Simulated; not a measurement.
# Te2Au2RbCs, r2SCAN: a self-consistent calculation at fixed positions

Program: an electronic-structure code (development build), plane waves with its own PAW datasets. The cell is a crystal's, with a point defect. It was generated, and needn't be a real material.

## Input

Lengths are in Å, energies in eV and positions fractional. Keys for the starting density, mixing and convergence are left out.

```yaml
crystal:
  lattice:
    - [5.849492, 0.009552, 0.01479]
    - [0.008171, 5.041357, -0.004273]
    - [0.017952, -0.006063, 7.24535]
  atoms:
    - { symbol: Te, position: [0.23804, 0.014332, 0.295233] }
    - { symbol: Te, position: [0.745471, 0.99216, 0.710362] }
    - { symbol: Au, position: [0.003787, 0.015881, 0.000843] }
    - { symbol: Au, position: [0.500035, 0.020649, 0.005864] }
    - { symbol: Rb, position: [0.252076, 0.487975, 0.696915] }
    - { symbol: Cs, position: [0.761989, 0.498593, 0.297329] }
kpoints:
  mp_grid: { grid: [3, 4, 3], shift: [0.5, 0.5, 0.0] }
magnetization:
  spin_polarized: false
scf:
  occupations: { method: fermi_dirac }
  lower_state_search: "off"
hamiltonian:
  pseudopotentials: { kind: paw }
  xc: r2scan
basis:
  ecutwfc: 500
```

## Result

- Free energy: -49285.2561 eV per cell, -8214.2093 eV per atom (its zero depends on the PAW datasets)
- Energy extrapolated to zero smearing: -49285.2561 eV per cell
- Valence electrons: 88
- k-points at the start of the run: 18
- Spin: not polarised

Electrons near each atom are the smooth valence density's integral over a sphere (radii in Å: Te 1.40, Au 1.40, Rb 1.40, Cs 1.40). The spheres may overlap, only waves up to 11 Å⁻¹ are summed, and the values aren't ionic charges.

| Atom | Electrons |
|---|---|
| Te 1 | 14.26 |
| Te 2 | 14.23 |
| Au 3 | 17.96 |
| Au 4 | 17.95 |
| Rb 5 | 7.46 |
| Cs 6 | 6.70 |

Long-wave Fourier components of the smooth valence density, as its integral over the cell times exp(-iG·r), in electrons:

| h k l | d, Å | Re | Im |
|---|---|---|---|
| 0 0 1 | 7.245 | 22.6 | -0.33 |
| 1 0 0 | 5.849 | 1.02 | -0.91 |
| 0 1 0 | 5.041 | 45.1 | -4.72 |
| 1 0 1 | 4.562 | -13.4 | -0.73 |
| 1 0 -1 | 4.540 | 12.9 | 1.71 |
| 0 1 -1 | 4.141 | 27.3 | -1.80 |
| 0 1 1 | 4.135 | 24.7 | -4.24 |
| 1 1 0 | 3.825 | -1.66 | 0.99 |
| 1 -1 0 | 3.813 | 2.27 | 0.35 |
| 0 0 2 | 3.623 | 0.67 | -1.32 |
| 1 1 1 | 3.385 | -27.4 | -0.32 |
| 1 -1 1 | 3.380 | -28.3 | -1.18 |
| 1 1 -1 | 3.380 | 28.2 | 0.24 |
| 1 -1 -1 | 3.368 | 27.2 | -0.53 |

This state isn't known to be the ground state.
